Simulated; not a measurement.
# Y2Se6Ag2Ba2, PBE: a self-consistent calculation at fixed positions

Program: an electronic-structure code (development build), plane waves with its own PAW datasets. The cell is strained, with displaced atoms. It was generated, and needn't be a real material.

## Input

Lengths are in Å, energies in eV and positions fractional. Keys for the starting density, mixing and convergence are left out.

```yaml
crystal:
  lattice:
    - [4.307452, 0.015329, 0.027048]
    - [2.128359, -7.049413, 0.085331]
    - [-0.067867, 0.108872, -10.334042]
  atoms:
    - { symbol: "Y", position: [0.001217, 0.029707, 0.999937] }
    - { symbol: "Y", position: [0.974178, 0.972436, 0.503407] }
    - { symbol: Se, position: [0.687173, 0.693217, 0.915283] }
    - { symbol: Se, position: [0.374917, 0.241815, 0.451478] }
    - { symbol: Se, position: [0.343078, 0.321257, 0.04556] }
    - { symbol: Se, position: [0.588832, 0.737339, 0.567613] }
    - { symbol: Ag, position: [0.550547, 0.974692, 0.725278] }
    - { symbol: Ag, position: [0.439078, 0.082417, 0.264687] }
    - { symbol: Se, position: [0.066197, 0.840794, 0.241606] }
    - { symbol: Se, position: [0.005417, 0.167237, 0.721419] }
    - { symbol: Ba, position: [0.303437, 0.516749, 0.729802] }
    - { symbol: Ba, position: [0.774675, 0.477142, 0.24736] }
kpoints:
  mp_grid: { grid: [4, 3, 2], shift: [0.0, 0.5, 0.5] }
magnetization:
  spin_polarized: false
scf:
  occupations: { method: fermi_dirac, width: 0.0915 }
  lower_state_search: "off"
hamiltonian:
  pseudopotentials: { kind: paw }
  xc: pbe
basis:
  ecutwfc: 420
```

## Result

- Free energy: -67607.5648 eV per cell, -5633.9637 eV per atom (its zero depends on the PAW datasets)
- Energy extrapolated to zero smearing: -67607.5645 eV per cell
- Valence electrons: 176
- k-points at the start of the run: 12
- Spin: not polarised

Electrons near each atom are the smooth valence density's integral over a sphere (radii in Å: Y 1.40, Se 1.40, Ag 1.40, Ba 1.40). The spheres may overlap, only waves up to 11 Å⁻¹ are summed, and the values aren't ionic charges.

| Atom | Electrons |
|---|---|
| Y 1 | 8.67 |
| Y 2 | 8.94 |
| Se 3 | 14.99 |
| Se 4 | 15.35 |
| Se 5 | 15.03 |
| Se 6 | 15.34 |
| Ag 7 | 18.34 |
| Ag 8 | 18.30 |
| Se 9 | 15.11 |
| Se 10 | 15.28 |
| Ba 11 | 7.42 |
| Ba 12 | 7.37 |

Long-wave Fourier components of the smooth valence density, as its integral over the cell times exp(-iG·r), in electrons:

| h k l | d, Å | Re | Im |
|---|---|---|---|
| 0 0 1 | 10.332 | -8.12 | 5.03 |
| 0 1 0 | 7.056 | 38.2 | -6.14 |
| 0 1 -1 | 5.884 | -4.94 | 0.14 |
| 0 1 1 | 5.771 | -23.2 | -0.26 |
| 0 0 2 | 5.166 | -16.1 | -8.39 |
| 0 1 -2 | 4.210 | -22.4 | 2.62 |
| 1 0 0 | 4.128 | -22.9 | -6.39 |
| 0 1 2 | 4.128 | -23.2 | -4.74 |
| 1 1 0 | 4.111 | -29.0 | 0.04 |
| 1 1 -1 | 3.844 | -19.6 | 7.42 |
| 1 0 -1 | 3.842 | 28.8 | 5.28 |
| 1 0 1 | 3.825 | -10.0 | -2.28 |
| 1 1 1 | 3.796 | 25.6 | -1.81 |
| 0 2 0 | 3.528 | -11.2 | -8.56 |

This state isn't known to be the ground state.
